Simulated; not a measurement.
# Mn2F6, r2SCAN +U: a self-consistent calculation at fixed positions

Program: an electronic-structure code (development build), plane waves with its own PAW datasets. The cell is a known structure type with other elements put in, at an estimated volume. It was generated, and needn't be a real material.

## Input

Lengths are in Å, energies in eV and positions fractional. Keys for the starting density, mixing and convergence are left out.

```yaml
crystal:
  lattice:
    - [3.82447238, 0.0, 0.0]
    - [0.0, 3.82447238, 0.0]
    - [0.0, 0.0, 7.64894475]
  symmetry: { detect: false, time_reversal: true }
  atoms:
    - { symbol: Mn, position: [0.0, 0.0, 0.0], spin: 4.0 }
    - { symbol: Mn, position: [0.0, 0.0, 0.5], spin: 4.0 }
    - { symbol: F, position: [0.5, 0.0, 0.0] }
    - { symbol: F, position: [0.5, 0.0, 0.5] }
    - { symbol: F, position: [0.0, 0.5, 0.0] }
    - { symbol: F, position: [0.0, 0.5, 0.5] }
    - { symbol: F, position: [0.0, 0.0, 0.25] }
    - { symbol: F, position: [0.0, 0.0, 0.75] }
kpoints:
  mp_grid: { grid: [5, 5, 3], shift: [0.0, 0.0, 0.0] }
magnetization:
  spin_polarized: true
scf:
  occupations: { method: gaussian, width: 0.0193 }
hamiltonian:
  pseudopotentials: { kind: paw }
  xc: r2scan
  hubbard:
    projectors: all-electron-ortho-atomic
    sites: [{ species: Mn, l: d, u_eff: 3.98 }]
basis:
  ecutwfc: 500
```

## Result

- Free energy: -12668.4302 eV per cell, -1583.5538 eV per atom (its zero depends on the PAW datasets)
- Energy extrapolated to zero smearing: -12668.4299 eV per cell
- Valence electrons: 72
- k-points at the start of the run: 38
- Spin: collinear
- Total spin moment of the cell: about 8.0 μB

Electrons near each atom are the smooth valence density's integral over a sphere (radii in Å: Mn 1.40, F 0.96). The spheres may overlap, only waves up to 11 Å⁻¹ are summed, and the values aren't ionic charges. The spin moments are the program's own, from other spheres that don't overlap.

| Atom | Electrons | Spin moment, μB |
|---|---|---|
| Mn 1 | 15.09 | 3.54 |
| Mn 2 | 15.09 | 3.54 |
| F 3 | 6.78 | -0.02 |
| F 4 | 6.78 | -0.02 |
| F 5 | 6.78 | -0.03 |
| F 6 | 6.78 | -0.03 |
| F 7 | 6.78 | -0.03 |
| F 8 | 6.78 | -0.03 |

Long-wave Fourier components of the smooth valence density, as the integral over the cell of the density times exp(-iG·r), in electrons:

| h k l | d, Å | Re | Im |
|---|---|---|---|
| 0 1 0 | 3.825 | 34.8 | 0.00 |
| 1 0 0 | 3.825 | 34.8 | 0.00 |
| 0 0 2 | 3.825 | 34.8 | 0.00 |
| 1 1 0 | 2.704 | 8.63 | 0.00 |
| 1 -1 0 | 2.704 | 8.63 | 0.00 |
| 0 1 2 | 2.704 | 8.63 | 0.00 |
| 0 1 -2 | 2.704 | 8.63 | 0.00 |
| 1 0 2 | 2.704 | 8.61 | 0.00 |
| 1 0 -2 | 2.704 | 8.61 | 0.00 |
| 1 1 2 | 2.208 | -10.1 | 0.00 |
| 1 1 -2 | 2.208 | -10.1 | 0.00 |
| 1 -1 2 | 2.208 | -10.1 | 0.00 |
| 1 -1 -2 | 2.208 | -10.1 | 0.00 |
| 0 2 0 | 1.912 | 37.3 | 0.00 |

This state isn't known to be the ground state.
